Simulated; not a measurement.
# Zn8Cl4N4, r2SCAN: a self-consistent calculation at fixed positions

Program: an electronic-structure code (development build), plane waves with its own PAW datasets. The cell is strained, with displaced atoms. It was generated, and needn't be a real material.

## Input

Lengths are in Å, energies in eV and positions fractional. Keys for the starting density, mixing and convergence are left out.

```yaml
crystal:
  lattice:
    - [6.095296, -0.015313, -0.010571]
    - [-0.018449, 7.532685, 0.020698]
    - [-0.010232, 0.016628, 5.92944]
  atoms:
    - { symbol: Zn, position: [0.37082, 0.319794, 0.678188] }
    - { symbol: Zn, position: [0.620593, 0.673542, 0.175089] }
    - { symbol: Zn, position: [0.122658, 0.834881, 0.180406] }
    - { symbol: Zn, position: [0.880612, 0.177674, 0.6594] }
    - { symbol: Zn, position: [0.022293, 0.451686, 0.313112] }
    - { symbol: Zn, position: [0.986753, 0.559094, 0.819795] }
    - { symbol: Zn, position: [0.477712, 0.950348, 0.831438] }
    - { symbol: Zn, position: [0.51931, 0.05394, 0.331881] }
    - { symbol: Cl, position: [0.588674, 0.617832, 0.63101] }
    - { symbol: Cl, position: [0.412793, 0.376034, 0.121062] }
    - { symbol: Cl, position: [0.89796, 0.124766, 0.110072] }
    - { symbol: Cl, position: [0.09081, 0.869376, 0.621136] }
    - { symbol: "N", position: [0.067343, 0.387247, 0.61705] }
    - { symbol: "N", position: [0.921154, 0.620679, 0.11953] }
    - { symbol: "N", position: [0.42795, 0.871138, 0.129442] }
    - { symbol: "N", position: [0.581871, 0.130175, 0.629287] }
kpoints:
  mp_grid: { grid: [3, 3, 3], shift: [0.0, 0.5, 0.0] }
magnetization:
  spin_polarized: false
scf:
  occupations: { method: fermi_dirac, width: 0.0117 }
  lower_state_search: "off"
hamiltonian:
  pseudopotentials: { kind: paw }
  xc: r2scan
basis:
  ecutwfc: 500
```

## Result

- Free energy: -32488.5530 eV per cell, -2030.5346 eV per atom (its zero depends on the PAW datasets)
- Energy extrapolated to zero smearing: -32488.5530 eV per cell
- Valence electrons: 144
- k-points at the start of the run: 14
- Spin: not polarised

Electrons near each atom are the smooth valence density's integral over a sphere (radii in Å: Zn 1.40, Cl 1.28, N 1.02). The spheres may overlap, only waves up to 11 Å⁻¹ are summed, and the values aren't ionic charges.

| Atom | Electrons |
|---|---|
| Zn 1 | 11.49 |
| Zn 2 | 11.59 |
| Zn 3 | 11.44 |
| Zn 4 | 11.61 |
| Zn 5 | 11.83 |
| Zn 6 | 11.78 |
| Zn 7 | 11.63 |
| Zn 8 | 11.63 |
| Cl 9 | 6.21 |
| Cl 10 | 6.22 |
| Cl 11 | 6.21 |
| Cl 12 | 6.21 |
| N 13 | 5.00 |
| N 14 | 5.01 |
| N 15 | 5.00 |
| N 16 | 5.00 |

Long-wave Fourier components of the smooth valence density, as its integral over the cell times exp(-iG·r), in electrons:

| h k l | d, Å | Re | Im |
|---|---|---|---|
| 0 1 0 | 7.532 | -0.20 | -0.05 |
| 1 0 0 | 6.095 | 0.14 | -0.39 |
| 0 0 1 | 5.929 | -0.17 | -0.24 |
| 1 -1 0 | 4.750 | -23.7 | -0.78 |
| 1 1 0 | 4.727 | -22.8 | 0.62 |
| 0 1 1 | 4.672 | 18.0 | 19.9 |
| 0 1 -1 | 4.647 | -18.7 | 20.7 |
| 1 0 -1 | 4.257 | -1.60 | -0.21 |
| 1 0 1 | 4.243 | -0.59 | 0.07 |
| 0 2 0 | 3.766 | 8.33 | -1.07 |
| 1 -1 -1 | 3.718 | 5.53 | -5.81 |
| 1 1 1 | 3.698 | -7.24 | -6.88 |
| 1 -1 1 | 3.696 | -3.85 | -5.93 |
| 1 1 -1 | 3.695 | 5.81 | -5.55 |

This state isn't known to be the ground state.
